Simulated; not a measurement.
# HgPCa3SnO, a composed functional: a self-consistent calculation at fixed positions

Program: an electronic-structure code (development build), plane waves with its own PAW datasets. The cell is a stack of two films. It was generated, and needn't be a real material.

## Input

Lengths are in Å, energies in eV and positions fractional. Keys for the starting density, mixing and convergence are left out.

```yaml
crystal:
  lattice:
    - [5.220186, -0.161466, 0.031233]
    - [-0.13562, 4.425498, 0.010818]
    - [0.04487, 0.018503, 7.806838]
  atoms:
    - { symbol: Hg, position: [0.526875, 0.598319, 0.137405] }
    - { symbol: P, position: [0.77753, 0.073618, 0.128258] }
    - { symbol: Ca, position: [0.928295, 0.122422, 0.451648] }
    - { symbol: Ca, position: [0.431859, 0.12334, 0.767168] }
    - { symbol: Ca, position: [0.938296, 0.643314, 0.761003] }
    - { symbol: Sn, position: [0.412572, 0.625569, 0.456136] }
    - { symbol: O, position: [0.919279, 0.109787, 0.77751] }
kpoints:
  mp_grid: { grid: [4, 4, 3], shift: [0.5, 0.0, 0.0] }
magnetization:
  spin_polarized: false
scf:
  occupations: { method: fermi_dirac }
  lower_state_search: "off"
hamiltonian:
  pseudopotentials: { kind: paw }
  xc:
    exchange: { pbe: { weight: 1.0, kappa: 0.74, mu: 0.2237 } }
    correlation: lda
basis:
  ecutwfc: 420
```

## Result

- Free energy: -26860.5802 eV per cell, -3837.2257 eV per atom (its zero depends on the PAW datasets)
- Energy extrapolated to zero smearing: -26860.5095 eV per cell
- Valence electrons: 75
- k-points at the start of the run: 24
- Spin: not polarised

Electrons near each atom are the smooth valence density's integral over a sphere (radii in Å: Hg 1.40, P 1.39, Ca 1.40, Sn 1.40, O 0.95). The spheres may overlap, only waves up to 11 Å⁻¹ are summed, and the values aren't ionic charges.

| Atom | Electrons |
|---|---|
| Hg 1 | 18.74 |
| P 2 | 4.40 |
| Ca 3 | 8.51 |
| Ca 4 | 8.42 |
| Ca 5 | 8.68 |
| Sn 6 | 12.41 |
| O 7 | 5.66 |

Long-wave Fourier components of the smooth valence density, as its integral over the cell times exp(-iG·r), in electrons:

| h k l | d, Å | Re | Im |
|---|---|---|---|
| 0 0 1 | 7.806 | -3.20 | 0.06 |
| 1 0 0 | 5.213 | -13.7 | 6.32 |
| 0 1 0 | 4.419 | -7.46 | 7.42 |
| 1 0 1 | 4.359 | -5.29 | 23.3 |
| 1 0 -1 | 4.311 | -7.88 | -10.1 |
| 0 0 2 | 3.903 | -6.56 | -4.51 |
| 0 1 1 | 3.855 | 5.64 | 14.0 |
| 0 1 -1 | 3.837 | -11.8 | -10.6 |
| 1 -1 0 | 3.478 | 14.0 | 16.0 |
| 1 1 0 | 3.273 | 18.9 | -7.52 |
| 1 -1 1 | 3.181 | 19.8 | -20.1 |
| 1 -1 -1 | 3.173 | -12.9 | 3.19 |
| 1 0 2 | 3.142 | 0.13 | 8.35 |
| 1 0 -2 | 3.107 | -8.32 | -16.5 |

This state isn't known to be the ground state.
